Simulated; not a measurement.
# O4CaGeLi2, r2SCAN: a self-consistent calculation at fixed positions

Program: an electronic-structure code (development build), plane waves with its own PAW datasets. The cell matches entry 1529969 of the Crystallography Open Database, at 1.013 times its volume per atom.

## Input

Lengths are in Å, energies in eV and positions fractional. Keys for the starting density, mixing and convergence are left out.

```yaml
crystal:
  lattice:
    - [-2.581934, 2.581934, 3.312168]
    - [2.581934, -2.581934, 3.312168]
    - [2.581934, 2.581934, -3.312168]
  atoms:
    - { symbol: O, position: [0.348, 0.348, 0.398] }
    - { symbol: O, position: [0.652, 0.05, 0.0] }
    - { symbol: O, position: [0.95, 0.95, 0.602] }
    - { symbol: O, position: [0.05, 0.652, 0.0] }
    - { symbol: Ca, position: [0.5, 0.5, 0.0] }
    - { symbol: Ge, position: [0.0, 0.0, 0.0] }
    - { symbol: Li, position: [0.75, 0.25, 0.5] }
    - { symbol: Li, position: [0.25, 0.75, 0.5] }
kpoints:
  mp_grid: { grid: [5, 5, 5], shift: [0.0, 0.0, 0.0] }
magnetization:
  spin_polarized: false
scf:
  occupations: { method: fermi_dirac }
  lower_state_search: "off"
hamiltonian:
  pseudopotentials: { kind: paw }
  xc: r2scan
basis:
  ecutwfc: 500
```

## Result

- Free energy: -8818.3597 eV per cell, -1102.2950 eV per atom (its zero depends on the PAW datasets)
- Energy extrapolated to zero smearing: -8818.3597 eV per cell
- Valence electrons: 54
- k-points at the start of the run: 18
- Spin: not polarised

Electrons near each atom are the smooth valence density's integral over a sphere (radii in Å: O 0.95, Ca 1.40, Ge 1.40, Li 1.40). The spheres may overlap, only waves up to 11 Å⁻¹ are summed, and the values aren't ionic charges.

| Atom | Electrons |
|---|---|
| O 1 | 5.80 |
| O 2 | 5.80 |
| O 3 | 5.80 |
| O 4 | 5.80 |
| Ca 5 | 8.47 |
| Ge 6 | 15.09 |
| Li 7 | 3.67 |
| Li 8 | 3.67 |

Long-wave Fourier components of the smooth valence density, as its integral over the cell times exp(-iG·r), in electrons:

| h k l | d, Å | Re | Im |
|---|---|---|---|
| 0 1 0 | 4.073 | 7.92 | 0.00 |
| 0 1 -1 | 4.073 | 7.92 | 0.00 |
| 1 0 0 | 4.073 | 7.92 | 0.00 |
| 1 0 -1 | 4.073 | 7.92 | 0.00 |
| 0 0 1 | 3.651 | 14.8 | 0.00 |
| 1 -1 0 | 3.651 | 14.8 | 0.00 |
| 1 1 -1 | 3.312 | 6.26 | 0.00 |
| 1 -1 1 | 2.582 | 3.97 | 0.00 |
| 1 -1 -1 | 2.582 | 3.97 | 0.00 |
| 0 2 -1 | 2.453 | 16.1 | -13.5 |
| 1 1 0 | 2.453 | 16.1 | 13.5 |
| 1 1 -2 | 2.453 | 16.1 | 13.5 |
| 2 0 -1 | 2.453 | 16.1 | -13.5 |
| 0 1 1 | 2.181 | 1.70 | 6.30 |

This state isn't known to be the ground state.
